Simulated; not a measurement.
# Cd2O8C4, a composed functional: a self-consistent calculation at fixed positions

Program: an electronic-structure code (development build), plane waves with its own PAW datasets. The cell is strained, with displaced atoms. It was generated, and needn't be a real material.

## Input

Lengths are in Å, energies in eV and positions fractional. Keys for the starting density, mixing and convergence are left out.

```yaml
crystal:
  lattice:
    - [5.703369, 0.040304, -0.038725]
    - [0.036333, 5.32447, 0.114136]
    - [-2.344857, 0.099589, 5.248337]
  atoms:
    - { symbol: Cd, position: [0.99825, 0.984862, 0.0072] }
    - { symbol: Cd, position: [0.47771, 0.491476, 0.510384] }
    - { symbol: O, position: [0.903888, 0.213786, 0.270485] }
    - { symbol: O, position: [0.57329, 0.737412, 0.217243] }
    - { symbol: O, position: [0.112262, 0.742347, 0.695684] }
    - { symbol: O, position: [0.383455, 0.262619, 0.75455] }
    - { symbol: O, position: [0.799243, 0.163924, 0.58247] }
    - { symbol: O, position: [0.696423, 0.709016, 0.848967] }
    - { symbol: O, position: [0.149472, 0.820098, 0.388268] }
    - { symbol: O, position: [0.300201, 0.297355, 0.109926] }
    - { symbol: C, position: [0.910712, 0.127655, 0.449624] }
    - { symbol: C, position: [0.582508, 0.630961, 0.051769] }
    - { symbol: C, position: [0.080839, 0.917715, 0.544576] }
    - { symbol: C, position: [0.388082, 0.396508, 0.983005] }
kpoints:
  mp_grid: { grid: [4, 4, 4], shift: [0.0, 0.0, 0.5] }
magnetization:
  spin_polarized: false
scf:
  occupations: { method: fermi_dirac }
  lower_state_search: "off"
hamiltonian:
  pseudopotentials: { kind: paw }
  xc:
    exchange: { pbe: { weight: 1.0, kappa: 0.512, mu: 0.1599 } }
    correlation: { pbe: { weight: 1.0, beta: 0.0605 } }
basis:
  ecutwfc: 420
```

## Result

- Free energy: -21881.4911 eV per cell, -1562.9636 eV per atom (its zero depends on the PAW datasets)
- Energy extrapolated to zero smearing: -21881.4910 eV per cell
- Valence electrons: 104
- k-points at the start of the run: 32
- Spin: not polarised

Electrons near each atom are the smooth valence density's integral over a sphere (radii in Å: Cd 1.40, O 0.95, C 1.06). The spheres may overlap, only waves up to 11 Å⁻¹ are summed, and the values aren't ionic charges.

| Atom | Electrons |
|---|---|
| Cd 1 | 18.77 |
| Cd 2 | 18.76 |
| O 3 | 6.27 |
| O 4 | 6.10 |
| O 5 | 6.02 |
| O 6 | 5.67 |
| O 7 | 6.06 |
| O 8 | 5.59 |
| O 9 | 6.04 |
| O 10 | 6.08 |
| C 11 | 6.92 |
| C 12 | 5.15 |
| C 13 | 6.10 |
| C 14 | 5.21 |

Long-wave Fourier components of the smooth valence density, as its integral over the cell times exp(-iG·r), in electrons:

| h k l | d, Å | Re | Im |
|---|---|---|---|
| 0 1 0 | 5.320 | 2.56 | 0.88 |
| 0 0 1 | 5.229 | -2.78 | -0.21 |
| 1 0 0 | 5.190 | 1.63 | -3.42 |
| 1 0 -1 | 4.814 | 13.1 | 3.86 |
| 0 1 1 | 3.813 | 15.2 | -0.52 |
| 1 1 0 | 3.773 | 39.9 | 6.11 |
| 1 -1 0 | 3.659 | 41.7 | 2.62 |
| 0 1 -1 | 3.650 | 18.3 | 5.09 |
| 1 -1 -1 | 3.591 | 4.28 | -0.99 |
| 1 1 -1 | 3.549 | -5.95 | 0.00 |
| 1 0 1 | 3.097 | 13.3 | -1.56 |
| 1 0 -2 | 2.859 | 4.99 | -4.47 |
| 2 0 -1 | 2.840 | -0.83 | 3.04 |
| 1 1 1 | 2.729 | -26.1 | -5.90 |

This state isn't known to be the ground state.
